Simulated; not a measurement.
# MnAs, PBE +U: a self-consistent calculation at fixed positions

Program: an electronic-structure code (development build), plane waves with its own PAW datasets. The cell is a known structure type with other elements put in, at an estimated volume. It was generated, and needn't be a real material.

## Input

Lengths are in Å, energies in eV and positions fractional. Keys for the starting density, mixing and convergence are left out.

```yaml
crystal:
  lattice:
    - [0.0, 2.75842537, 2.75842537]
    - [2.75842537, 0.0, 2.75842537]
    - [2.75842537, 2.75842537, 0.0]
  atoms:
    - { symbol: Mn, position: [0.0, 0.0, 0.0], spin: 4.0 }
    - { symbol: As, position: [0.25, 0.25, 0.25] }
kpoints:
  mp_grid: { grid: [6, 6, 6], shift: [0.0, 0.0, 0.0] }
magnetization:
  spin_polarized: true
scf:
  occupations: { method: fermi_dirac, width: 0.0409 }
hamiltonian:
  pseudopotentials: { kind: paw }
  xc: pbe
  hubbard:
    projectors: all-electron-ortho-atomic
    sites: [{ species: Mn, l: d, u_eff: 5.12 }]
basis:
  ecutwfc: 420
```

## Result

- Free energy: -8752.6703 eV per cell, -4376.3352 eV per atom (its zero depends on the PAW datasets)
- Energy extrapolated to zero smearing: -8752.6683 eV per cell
- Valence electrons: 30
- k-points at the start of the run: 16
- Spin: collinear
- Total spin moment of the cell: about 4.0 μB

Electrons near each atom are the smooth valence density's integral over a sphere (radii in Å: Mn 1.40, As 1.40). The spheres may overlap, only waves up to 11 Å⁻¹ are summed, and the values aren't ionic charges. The spin moments are the program's own, from other spheres that don't overlap.

| Atom | Electrons | Spin moment, μB |
|---|---|---|
| Mn 1 | 14.35 | 4.04 |
| As 2 | 14.40 | -0.29 |

Eigenvalues of the Hubbard occupation matrices (spin up; spin down):

- Mn 1 3d: 0.96 0.96 0.96 0.99 0.99; 0.04 0.04 0.12 0.12 0.12

Long-wave Fourier components of the smooth valence density, as its integral over the cell times exp(-iG·r), in electrons:

| h k l | d, Å | Re | Im |
|---|---|---|---|
| 0 0 1 | 3.185 | 10.6 | -10.5 |
| 0 1 0 | 3.185 | 10.6 | -10.5 |
| 1 0 0 | 3.185 | 10.6 | -10.5 |
| 1 1 1 | 3.185 | 10.6 | 10.5 |
| 0 1 1 | 2.758 | 0.26 | 0.00 |
| 1 0 1 | 2.758 | 0.26 | 0.00 |
| 1 1 0 | 2.758 | 0.26 | 0.00 |
| 0 1 -1 | 1.950 | 14.3 | 0.00 |
| 1 0 -1 | 1.950 | 14.3 | 0.00 |
| 1 1 2 | 1.950 | 14.3 | 0.00 |
| 1 2 1 | 1.950 | 14.3 | 0.00 |
| 1 -1 0 | 1.950 | 14.3 | 0.00 |
| 2 1 1 | 1.950 | 14.3 | 0.00 |
| 1 1 -1 | 1.663 | 6.06 | -5.75 |

This state isn't known to be the ground state.
